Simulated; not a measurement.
# Pb2Ti2O6, PBE +U: a self-consistent calculation at fixed positions

Program: an electronic-structure code (development build), plane waves with its own PAW datasets. The cell is strained, with displaced atoms. It was generated, and needn't be a real material.

## Input

Lengths are in Å, energies in eV and positions fractional. Keys for the starting density, mixing and convergence are left out.

```yaml
crystal:
  lattice:
    - [3.904184, -0.018918, -4.199134]
    - [-0.019642, 3.858837, -0.000676]
    - [3.843398, -0.020366, 4.142371]
  atoms:
    - { symbol: Pb, position: [0.999893, 0.993925, 0.994296] }
    - { symbol: Pb, position: [0.497761, 0.000345, 0.493922] }
    - { symbol: Ti, position: [0.479956, 0.49147, 0.016929], spin: 1.0 }
    - { symbol: Ti, position: [0.973417, 0.500824, 0.516076], spin: 1.0 }
    - { symbol: O, position: [0.194942, 0.496139, 0.302724] }
    - { symbol: O, position: [0.699357, 0.506548, 0.808323] }
    - { symbol: O, position: [0.442152, 0.992761, 0.053519] }
    - { symbol: O, position: [0.937977, 0.993425, 0.55814] }
    - { symbol: O, position: [0.188148, 0.494369, 0.813403] }
    - { symbol: O, position: [0.692971, 0.508469, 0.312786] }
kpoints:
  mp_grid: { grid: [3, 5, 3], shift: [0.0, 0.0, 0.5] }
magnetization:
  spin_polarized: true
scf:
  occupations: { method: fermi_dirac }
  lower_state_search: "off"
hamiltonian:
  pseudopotentials: { kind: paw }
  xc: pbe
  hubbard:
    projectors: all-electron-ortho-atomic
    sites: [{ species: Ti, l: d, u: 7.49, j: 0.67 }]
basis:
  ecutwfc: 420
```

## Result

- Free energy: -32213.2970 eV per cell, -3221.3297 eV per atom (its zero depends on the PAW datasets)
- Energy extrapolated to zero smearing: -32213.2970 eV per cell
- Valence electrons: 88
- k-points at the start of the run: 23
- Spin: collinear, with every site's spin moment under 0.01 μB

Electrons near each atom are the smooth valence density's integral over a sphere (radii in Å: Pb 1.40, Ti 1.40, O 0.95). The spheres may overlap, only waves up to 11 Å⁻¹ are summed, and the values aren't ionic charges.

| Atom | Electrons |
|---|---|
| Pb 1 | 11.89 |
| Pb 2 | 11.87 |
| Ti 3 | 11.89 |
| Ti 4 | 11.89 |
| O 5 | 5.71 |
| O 6 | 5.73 |
| O 7 | 5.77 |
| O 8 | 5.77 |
| O 9 | 5.75 |
| O 10 | 5.77 |

Long-wave Fourier components of the smooth valence density, as the integral over the cell of the density times exp(-iG·r), in electrons:

| h k l | d, Å | Re | Im |
|---|---|---|---|
| 1 0 0 | 5.718 | 0.21 | 0.49 |
| 0 0 1 | 5.635 | 0.27 | 0.00 |
| 1 0 -1 | 4.170 | -4.68 | -12.4 |
| 1 0 1 | 3.873 | -8.45 | -0.24 |
| 0 1 0 | 3.859 | -8.44 | 0.55 |
| 1 -1 0 | 3.209 | 0.47 | -0.86 |
| 0 1 -1 | 3.195 | -0.15 | -0.35 |
| 1 1 0 | 3.188 | -1.01 | 0.11 |
| 0 1 1 | 3.172 | -0.07 | 0.06 |
| 2 0 0 | 2.859 | 20.3 | -1.22 |
| 1 1 -1 | 2.833 | 20.3 | -2.00 |
| 1 -1 -1 | 2.832 | 19.9 | -2.54 |
| 0 0 2 | 2.818 | 21.0 | 4.39 |
| 1 -1 1 | 2.748 | 18.1 | 0.81 |

This state isn't known to be the ground state.
